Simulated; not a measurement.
# Ba2Sb4Mg4, PBE: a self-consistent calculation at fixed positions

Program: an electronic-structure code (development build), plane waves with its own PAW datasets. The cell is disordered. It was generated, and needn't be a real material.

## Input

Lengths are in Å, energies in eV and positions fractional. Keys for the starting density, mixing and convergence are left out.

```yaml
crystal:
  lattice:
    - [6.288781, 1.091702, -0.340687]
    - [0.898514, 6.358553, 0.35644]
    - [0.09875, 0.938147, 7.837776]
  atoms:
    - { symbol: Ba, position: [0.226115, 0.379637, 0.448668] }
    - { symbol: Ba, position: [0.677198, 0.14039, 0.161281] }
    - { symbol: Sb, position: [0.49176, 0.510744, 0.786586] }
    - { symbol: Sb, position: [0.218411, 0.84609, 0.174047] }
    - { symbol: Sb, position: [0.104356, 0.431066, 0.993844] }
    - { symbol: Sb, position: [0.654929, 0.848216, 0.589695] }
    - { symbol: Mg, position: [0.362458, 0.033984, 0.850968] }
    - { symbol: Mg, position: [0.767356, 0.259902, 0.554455] }
    - { symbol: Mg, position: [0.955211, 0.905095, 0.851803] }
    - { symbol: Mg, position: [0.18337, 0.872043, 0.540214] }
kpoints:
  mp_grid: { grid: [3, 3, 3], shift: [0.0, 0.5, 0.5] }
magnetization:
  spin_polarized: false
scf:
  occupations: { method: fermi_dirac }
  lower_state_search: "off"
hamiltonian:
  pseudopotentials: { kind: paw }
  xc: pbe
basis:
  ecutwfc: 420
```

## Result

- Free energy: -45533.8917 eV per cell, -4553.3892 eV per atom (its zero depends on the PAW datasets)
- Energy extrapolated to zero smearing: -45533.8091 eV per cell
- Valence electrons: 120
- k-points at the start of the run: 14
- Spin: not polarised

Electrons near each atom are the smooth valence density's integral over a sphere (radii in Å: Ba 1.40, Sb 1.40, Mg 1.40). The spheres may overlap, only waves up to 11 Å⁻¹ are summed, and the values aren't ionic charges.

| Atom | Electrons |
|---|---|
| Ba 1 | 7.44 |
| Ba 2 | 7.40 |
| Sb 3 | 13.13 |
| Sb 4 | 13.12 |
| Sb 5 | 13.04 |
| Sb 6 | 13.16 |
| Mg 7 | 8.89 |
| Mg 8 | 8.95 |
| Mg 9 | 8.95 |
| Mg 10 | 8.97 |

Long-wave Fourier components of the smooth valence density, as its integral over the cell times exp(-iG·r), in electrons:

| h k l | d, Å | Re | Im |
|---|---|---|---|
| 0 0 1 | 7.750 | 1.33 | 19.8 |
| 1 0 0 | 6.072 | -2.12 | -14.9 |
| 0 1 0 | 6.018 | 11.2 | 6.56 |
| 0 1 1 | 5.260 | -9.96 | -6.36 |
| 1 1 0 | 5.152 | 12.1 | 4.90 |
| 1 0 -1 | 4.972 | 18.4 | -3.56 |
| 1 0 1 | 4.609 | -1.00 | -26.5 |
| 1 1 1 | 4.494 | -2.61 | 2.64 |
| 0 1 -1 | 4.369 | -2.95 | -0.71 |
| 1 1 -1 | 4.112 | -5.89 | 5.99 |
| 0 0 2 | 3.875 | 9.62 | -8.14 |
| 1 -1 0 | 3.732 | -6.81 | 1.76 |
| 1 -1 -1 | 3.603 | 0.72 | -24.6 |
| 0 1 2 | 3.581 | 3.77 | -18.0 |

This state isn't known to be the ground state.
